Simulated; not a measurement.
# NiBr2, RPBE with spin-orbit coupling: a self-consistent calculation at fixed positions

Program: an electronic-structure code (development build), plane waves with its own PAW datasets. The cell is a known structure type with other elements put in, then strained and with its atoms displaced. It was generated, and needn't be a real material.

## Input

Lengths are in Å, energies in eV and positions fractional. Keys for the starting density, mixing and convergence are left out.

```yaml
crystal:
  lattice:
    - [3.42465, 0.069266, 0.041295]
    - [-1.652339, 2.913839, 0.067058]
    - [-1.622958, 1.11832, 5.832021]
  atoms:
    - { symbol: Ni, position: [0.976119, 0.030396, 0.009225] }
    - { symbol: Br, position: [0.252448, 0.720852, 0.709179] }
    - { symbol: Br, position: [0.788544, 0.364023, 0.263869] }
kpoints:
  mp_grid: { grid: [6, 6, 3], shift: [0.5, 0.0, 0.0] }
magnetization:
  noncollinear: true
  spin_orbit: true
scf:
  occupations: { method: methfessel_paxton, width: 0.1435 }
hamiltonian:
  pseudopotentials: { kind: paw_fr }
  xc: rpbe
basis:
  ecutwfc: 420
```

## Result

- Free energy: -11424.3279 eV per cell, -3808.1093 eV per atom (its zero depends on the PAW datasets)
- Energy extrapolated to zero smearing: -11424.3271 eV per cell
- Valence electrons: 32
- k-points at the start of the run: 54
- Spin: spinor wavefunctions, with every site's spin moment under 0.01 μB

Electrons near each atom are the smooth valence density's integral over a sphere (radii in Å: Ni 1.38, Br 1.40). The spheres may overlap, only waves up to 11 Å⁻¹ are summed, and the values aren't ionic charges.

| Atom | Electrons |
|---|---|
| Ni 1 | 17.53 |
| Br 2 | 6.08 |
| Br 3 | 6.21 |

Long-wave Fourier components of the smooth valence density, as the integral over the cell of the density times exp(-iG·r), in electrons:

| h k l | d, Å | Re | Im |
|---|---|---|---|
| 0 0 1 | 5.815 | 14.6 | -1.08 |
| 1 0 0 | 2.991 | 14.0 | 1.93 |
| 0 0 2 | 2.907 | 8.25 | -2.45 |
| 0 1 0 | 2.875 | 10.8 | -1.91 |
| 1 -1 -1 | 2.874 | 14.7 | 5.28 |
| 0 1 1 | 2.839 | 8.72 | -2.50 |
| 1 0 -1 | 2.803 | 8.02 | 3.79 |
| 1 -1 0 | 2.751 | 7.86 | 3.73 |
| 1 0 1 | 2.537 | 16.0 | 0.98 |
| 1 -1 -2 | 2.431 | 13.5 | 5.30 |
| 0 1 -1 | 2.376 | 14.7 | -2.61 |
| 0 1 2 | 2.317 | 13.3 | -3.76 |
| 1 0 -2 | 2.226 | 11.5 | 2.89 |
| 1 -1 1 | 2.223 | 10.5 | 3.09 |

A later search on this cell and these settings reached a state 83 meV per atom lower, so the state above isn't the ground state.
